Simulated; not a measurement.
# Si2B2O6, PBE: a self-consistent calculation at fixed positions

Program: an electronic-structure code (development build), plane waves with its own PAW datasets. The cell is a known structure type with other elements put in, then strained and with its atoms displaced. It was generated, and needn't be a real material.

## Input

Lengths are in Å, energies in eV and positions fractional. Keys for the starting density, mixing and convergence are left out.

```yaml
crystal:
  lattice:
    - [2.238287, 3.91247, 0.045271]
    - [-2.289844, 3.942237, 0.025747]
    - [0.037392, -2.5758, 4.591975]
  atoms:
    - { symbol: Si, position: [0.991165, 0.993559, 0.993944] }
    - { symbol: Si, position: [0.506884, 0.509521, 0.50295] }
    - { symbol: B, position: [0.250062, 0.239844, 0.73838] }
    - { symbol: B, position: [0.737875, 0.768859, 0.25334] }
    - { symbol: O, position: [0.556726, 0.247157, 0.754544] }
    - { symbol: O, position: [0.944812, 0.555982, 0.7447] }
    - { symbol: O, position: [0.249752, 0.949412, 0.750767] }
    - { symbol: O, position: [0.450865, 0.744504, 0.259842] }
    - { symbol: O, position: [0.045087, 0.447616, 0.249179] }
    - { symbol: O, position: [0.746585, 0.059027, 0.246575] }
kpoints:
  mp_grid: { grid: [5, 5, 4], shift: [0.5, 0.0, 0.5] }
magnetization:
  spin_polarized: false
scf:
  occupations: { method: fermi_dirac }
  lower_state_search: "off"
hamiltonian:
  pseudopotentials: { kind: paw }
  xc: pbe
basis:
  ecutwfc: 420
```

## Result

- Free energy: -4990.0224 eV per cell, -499.0022 eV per atom (its zero depends on the PAW datasets)
- Energy extrapolated to zero smearing: -4989.9676 eV per cell
- Valence electrons: 50
- k-points at the start of the run: 50
- Spin: not polarised

Electrons near each atom are the smooth valence density's integral over a sphere (radii in Å: Si 1.40, B 1.15, O 0.95). The spheres may overlap, only waves up to 11 Å⁻¹ are summed, and the values aren't ionic charges.

| Atom | Electrons |
|---|---|
| Si 1 | 4.29 |
| Si 2 | 4.32 |
| B 3 | 5.37 |
| B 4 | 5.28 |
| O 5 | 5.95 |
| O 6 | 5.93 |
| O 7 | 5.97 |
| O 8 | 5.96 |
| O 9 | 5.87 |
| O 10 | 5.97 |

Long-wave Fourier components of the smooth valence density, as its integral over the cell times exp(-iG·r), in electrons:

| h k l | d, Å | Re | Im |
|---|---|---|---|
| 0 0 1 | 4.615 | -0.36 | 0.09 |
| 0 1 0 | 3.796 | 0.17 | -0.02 |
| 1 0 0 | 3.771 | -0.14 | 0.64 |
| 1 1 -1 | 3.760 | 0.35 | 0.85 |
| 1 1 0 | 3.443 | -3.50 | -0.26 |
| 0 1 -1 | 3.425 | -3.12 | -0.80 |
| 1 0 -1 | 3.374 | -3.69 | 0.05 |
| 1 0 1 | 2.611 | 6.02 | 0.31 |
| 0 1 1 | 2.604 | 5.89 | -0.10 |
| 1 1 -2 | 2.573 | 5.18 | -0.39 |
| 0 0 2 | 2.308 | -22.5 | 0.18 |
| 1 1 1 | 2.283 | 0.08 | 0.31 |
| 1 2 -1 | 2.279 | -8.78 | 0.10 |
| 0 1 -2 | 2.265 | 0.27 | -0.01 |

This state isn't known to be the ground state.
